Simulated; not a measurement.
# As2Pb2K2, PBE: a self-consistent calculation at fixed positions

Program: an electronic-structure code (development build), plane waves with its own PAW datasets. The cell is a known structure type with other elements put in, then strained and with its atoms displaced. It was generated, and needn't be a real material.

## Input

Lengths are in Å, energies in eV and positions fractional. Keys for the starting density, mixing and convergence are left out.

```yaml
crystal:
  lattice:
    - [2.306182, 3.976791, 0.014386]
    - [-2.315722, 3.982299, 0.008105]
    - [0.013906, 0.02875, 10.207461]
  atoms:
    - { symbol: As, position: [0.288514, 0.4161, 0.23664], spin: 0.1667 }
    - { symbol: As, position: [0.658579, 0.67494, 0.756995], spin: 0.1667 }
    - { symbol: Pb, position: [0.344195, 0.354685, 0.764839], spin: 0.1667 }
    - { symbol: Pb, position: [0.677167, 0.638603, 0.237009], spin: 0.1667 }
    - { symbol: K, position: [0.042796, 0.955638, 0.010474], spin: 0.1667 }
    - { symbol: K, position: [0.991725, 0.993401, 0.50038], spin: 0.1667 }
kpoints:
  mp_grid: { grid: [5, 5, 2], shift: [0.0, 0.5, 0.5] }
magnetization:
  spin_polarized: true
scf:
  occupations: { method: fermi_dirac, width: 0.031 }
hamiltonian:
  pseudopotentials: { kind: paw }
  xc: pbe
basis:
  ecutwfc: 420
total_charge: -1.0
```

## Result

- Free energy: -36592.2514 eV per cell, -6098.7086 eV per atom (its zero depends on the PAW datasets)
- Energy extrapolated to zero smearing: -36592.2471 eV per cell
- Valence electrons: 77
- k-points at the start of the run: 25
- Spin: collinear, with every site's spin moment under 0.01 μB

Electrons near each atom are the smooth valence density's integral over a sphere (radii in Å: As 1.40, Pb 1.40, K 1.40). The spheres may overlap, only waves up to 11 Å⁻¹ are summed, and the values aren't ionic charges.

| Atom | Electrons |
|---|---|
| As 1 | 14.28 |
| As 2 | 14.15 |
| Pb 3 | 12.26 |
| Pb 4 | 12.34 |
| K 5 | 7.91 |
| K 6 | 7.86 |

Long-wave Fourier components of the smooth valence density, as its integral over the cell times exp(-iG·r), in electrons:

| h k l | d, Å | Re | Im |
|---|---|---|---|
| 0 0 1 | 10.207 | 4.15 | -0.54 |
| 0 0 2 | 5.104 | -33.3 | -1.74 |
| 0 1 0 | 4.001 | -15.5 | 6.30 |
| 1 0 0 | 3.993 | -6.70 | -2.29 |
| 1 1 0 | 3.979 | -3.81 | 2.10 |
| 0 1 1 | 3.726 | -3.93 | 5.83 |
| 1 0 1 | 3.725 | -6.63 | -7.33 |
| 0 1 -1 | 3.724 | -0.64 | -3.33 |
| 1 1 1 | 3.715 | 2.88 | -2.01 |
| 1 0 -1 | 3.712 | 3.60 | 2.43 |
| 1 1 -1 | 3.701 | -5.03 | 2.24 |
| 0 0 3 | 3.402 | -8.54 | -1.13 |
| 1 0 2 | 3.153 | 25.8 | -1.38 |
| 0 1 2 | 3.150 | 34.1 | -1.92 |

This state isn't known to be the ground state.
